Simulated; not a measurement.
# S4I4Sb4, PBEsol: a self-consistent calculation at fixed positions

Program: an electronic-structure code (development build), plane waves with its own PAW datasets. The cell is a crystal's, with a point defect. It was generated, and needn't be a real material.

## Input

Lengths are in Å, energies in eV and positions fractional. Keys for the starting density, mixing and convergence are left out.

```yaml
crystal:
  lattice:
    - [8.999284, 0.038553, 0.033446]
    - [0.045839, 9.863342, 0.133488]
    - [0.016095, 0.054028, 4.176724]
  atoms:
    - { symbol: S, position: [0.847896, 0.025724, 0.180206] }
    - { symbol: I, position: [0.149168, 0.935271, 0.751925] }
    - { symbol: S, position: [0.33164, 0.420099, 0.304615] }
    - { symbol: S, position: [0.65124, 0.531489, 0.771701] }
    - { symbol: Sb, position: [0.101867, 0.107763, 0.290604] }
    - { symbol: Sb, position: [0.879045, 0.880782, 0.781756] }
    - { symbol: Sb, position: [0.641919, 0.383605, 0.320769] }
    - { symbol: Sb, position: [0.357866, 0.623692, 0.786267] }
    - { symbol: I, position: [0.50636, 0.811653, 0.237055] }
    - { symbol: S, position: [0.489654, 0.162157, 0.783817] }
    - { symbol: I, position: [0.012808, 0.666131, 0.242087] }
    - { symbol: I, position: [0.998241, 0.308255, 0.805356] }
kpoints:
  mp_grid: { grid: [2, 2, 4], shift: [0.0, 0.5, 0.0] }
magnetization:
  spin_polarized: false
scf:
  occupations: { method: fermi_dirac }
  lower_state_search: "off"
hamiltonian:
  pseudopotentials: { kind: paw }
  xc: pbesol
basis:
  ecutwfc: 420
```

## Result

- Free energy: -58898.3416 eV per cell, -4908.1951 eV per atom (its zero depends on the PAW datasets)
- Energy extrapolated to zero smearing: -58898.2688 eV per cell
- Valence electrons: 152
- k-points at the start of the run: 8
- Spin: not polarised

Electrons near each atom are the smooth valence density's integral over a sphere (radii in Å: S 1.32, I 1.40, Sb 1.40). The spheres may overlap, only waves up to 11 Å⁻¹ are summed, and the values aren't ionic charges.

| Atom | Electrons |
|---|---|
| S 1 | 5.46 |
| I 2 | 15.33 |
| S 3 | 5.01 |
| S 4 | 5.26 |
| Sb 5 | 13.13 |
| Sb 6 | 13.26 |
| Sb 7 | 12.87 |
| Sb 8 | 12.77 |
| I 9 | 15.03 |
| S 10 | 4.89 |
| I 11 | 15.05 |
| I 12 | 15.05 |

Long-wave Fourier components of the smooth valence density, as its integral over the cell times exp(-iG·r), in electrons:

| h k l | d, Å | Re | Im |
|---|---|---|---|
| 0 1 0 | 9.861 | 5.77 | 14.0 |
| 1 0 0 | 8.999 | 20.6 | -8.16 |
| 1 1 0 | 6.676 | 27.4 | -13.6 |
| 1 -1 0 | 6.618 | 16.0 | 0.95 |
| 0 2 0 | 4.930 | -4.10 | 13.4 |
| 2 0 0 | 4.499 | 33.8 | -10.8 |
| 1 2 0 | 4.340 | -19.3 | -7.36 |
| 1 -2 0 | 4.308 | 21.0 | 1.72 |
| 0 0 1 | 4.176 | 5.02 | 0.63 |
| 2 1 0 | 4.107 | -16.8 | -0.58 |
| 2 -1 0 | 4.080 | 18.0 | -10.8 |
| 0 1 1 | 3.882 | 3.38 | 11.0 |
| 0 1 -1 | 3.809 | 1.31 | -0.89 |
| 1 0 1 | 3.798 | 13.1 | 11.7 |

This state isn't known to be the ground state.
